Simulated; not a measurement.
# Cu2Mn2V2N8, a composed functional: a self-consistent calculation at fixed positions

Program: an electronic-structure code (development build), plane waves with its own PAW datasets. The cell is a known structure type with other elements put in, at an estimated volume. It was generated, and needn't be a real material.

## Input

Lengths are in Å, energies in eV and positions fractional. Keys for the starting density, mixing and convergence are left out.

```yaml
crystal:
  lattice:
    - [2.944076, 4.480469, 0.0]
    - [2.944076, -4.480469, 0.0]
    - [0.0, 0.0, -6.522041]
  atoms:
    - { symbol: Cu, position: [0.3223, 0.6777, 0.25] }
    - { symbol: Cu, position: [0.6777, 0.3223, 0.75] }
    - { symbol: Mn, position: [0.0, 0.0, 0.5] }
    - { symbol: Mn, position: [0.0, 0.0, 0.0] }
    - { symbol: V, position: [0.64184, 0.35816, 0.25] }
    - { symbol: V, position: [0.35816, 0.64184, 0.75] }
    - { symbol: "N", position: [0.7221, 0.7725, 0.75] }
    - { symbol: "N", position: [0.2779, 0.2275, 0.25] }
    - { symbol: "N", position: [0.7725, 0.7221, 0.25] }
    - { symbol: "N", position: [0.2275, 0.2779, 0.75] }
    - { symbol: "N", position: [0.2438, 0.7562, 0.5375] }
    - { symbol: "N", position: [0.7562, 0.2438, 0.0375] }
    - { symbol: "N", position: [0.7562, 0.2438, 0.4625] }
    - { symbol: "N", position: [0.2438, 0.7562, 0.9625] }
kpoints:
  mp_grid: { grid: [4, 4, 3], shift: [0.0, 0.0, 0.5] }
magnetization:
  spin_polarized: false
scf:
  occupations: { method: fermi_dirac, width: 0.0756 }
  lower_state_search: "off"
hamiltonian:
  pseudopotentials: { kind: paw }
  xc: { exchange: rpw86, correlation: pbe }
basis:
  ecutwfc: 420
```

## Result

- Free energy: -30124.1325 eV per cell, -2151.7238 eV per atom (its zero depends on the PAW datasets)
- Energy extrapolated to zero smearing: -30123.9520 eV per cell
- Valence electrons: 134
- k-points at the start of the run: 14
- Spin: not polarised

Electrons near each atom are the smooth valence density's integral over a sphere (radii in Å: Cu 1.40, Mn 1.40, V 1.40, N 1.02). The spheres may overlap, only waves up to 11 Å⁻¹ are summed, and the values aren't ionic charges.

| Atom | Electrons |
|---|---|
| Cu 1 | 18.47 |
| Cu 2 | 18.47 |
| Mn 3 | 14.21 |
| Mn 4 | 14.21 |
| V 5 | 14.32 |
| V 6 | 14.32 |
| N 7 | 4.74 |
| N 8 | 4.74 |
| N 9 | 4.74 |
| N 10 | 4.74 |
| N 11 | 4.83 |
| N 12 | 4.83 |
| N 13 | 4.83 |
| N 14 | 4.83 |

Long-wave Fourier components of the smooth valence density, as its integral over the cell times exp(-iG·r), in electrons:

| h k l | d, Å | Re | Im |
|---|---|---|---|
| 0 1 0 | 4.921 | -2.38 | 0.00 |
| 1 0 0 | 4.921 | -2.38 | 0.00 |
| 1 -1 0 | 4.481 | -0.91 | 0.00 |
| 0 1 1 | 3.928 | 9.74 | 0.00 |
| 0 1 -1 | 3.928 | -9.74 | 0.00 |
| 1 0 1 | 3.928 | -9.74 | 0.00 |
| 1 0 -1 | 3.928 | 9.74 | 0.00 |
| 1 -1 1 | 3.693 | 1.79 | 0.00 |
| 1 -1 -1 | 3.693 | -1.79 | 0.00 |
| 0 0 2 | 3.261 | -27.3 | 0.00 |
| 1 1 0 | 2.944 | 65.2 | 0.00 |
| 0 1 2 | 2.718 | 41.7 | 0.00 |
| 0 1 -2 | 2.718 | 41.7 | 0.00 |
| 1 0 2 | 2.718 | 41.7 | 0.00 |

This state isn't known to be the ground state.
